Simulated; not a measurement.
# P2Sb2Ag2, r2SCAN: a self-consistent calculation at fixed positions

Program: an electronic-structure code (development build), plane waves with its own PAW datasets. The cell is a known structure type with other elements put in, then strained and with its atoms displaced. It was generated, and needn't be a real material.

## Input

Lengths are in Å, energies in eV and positions fractional. Keys for the starting density, mixing and convergence are left out.

```yaml
crystal:
  lattice:
    - [4.32231, -0.001443, -0.053799]
    - [-2.162405, 3.786625, -0.012564]
    - [-0.100422, -0.085059, 8.026104]
  atoms:
    - { symbol: P, position: [0.344654, 0.676865, 0.229798] }
    - { symbol: P, position: [0.637869, 0.346498, 0.756036] }
    - { symbol: Sb, position: [0.004037, 0.010296, 0.003633] }
    - { symbol: Sb, position: [0.984535, 0.981642, 0.490987] }
    - { symbol: Ag, position: [0.320936, 0.664878, 0.762527] }
    - { symbol: Ag, position: [0.66984, 0.327108, 0.244392] }
kpoints:
  mp_grid: { grid: [5, 5, 3], shift: [0.0, 0.0, 0.0] }
magnetization:
  spin_polarized: false
scf:
  occupations: { method: fermi_dirac }
  lower_state_search: "off"
hamiltonian:
  pseudopotentials: { kind: paw }
  xc: r2scan
basis:
  ecutwfc: 500
```

## Result

- Free energy: -29721.6431 eV per cell, -4953.6072 eV per atom (its zero depends on the PAW datasets)
- Energy extrapolated to zero smearing: -29721.5946 eV per cell
- Valence electrons: 78
- k-points at the start of the run: 38
- Spin: not polarised

Electrons near each atom are the smooth valence density's integral over a sphere (radii in Å: P 1.39, Sb 1.40, Ag 1.40). The spheres may overlap, only waves up to 11 Å⁻¹ are summed, and the values aren't ionic charges.

| Atom | Electrons |
|---|---|
| P 1 | 4.39 |
| P 2 | 4.37 |
| Sb 3 | 12.88 |
| Sb 4 | 12.82 |
| Ag 5 | 18.18 |
| Ag 6 | 18.19 |

Long-wave Fourier components of the smooth valence density, as its integral over the cell times exp(-iG·r), in electrons:

| h k l | d, Å | Re | Im |
|---|---|---|---|
| 0 0 1 | 8.023 | 2.75 | -1.09 |
| 0 0 2 | 4.011 | -13.6 | 1.53 |
| 0 1 0 | 3.785 | 3.88 | 0.36 |
| 1 -1 0 | 3.755 | 2.74 | -0.08 |
| 1 0 0 | 3.751 | 4.30 | 0.19 |
| 0 1 -1 | 3.451 | 19.2 | 0.61 |
| 1 0 -1 | 3.441 | -21.8 | -1.66 |
| 1 -1 -1 | 3.416 | 17.7 | 1.53 |
| 0 1 1 | 3.396 | -20.9 | -2.70 |
| 1 -1 1 | 3.386 | -19.7 | 0.91 |
| 1 0 1 | 3.357 | 19.9 | -2.14 |
| 1 0 -2 | 2.785 | 27.0 | 0.57 |
| 0 1 -2 | 2.782 | 31.4 | 0.65 |
| 1 -1 -2 | 2.757 | 32.1 | 0.36 |

This state isn't known to be the ground state.
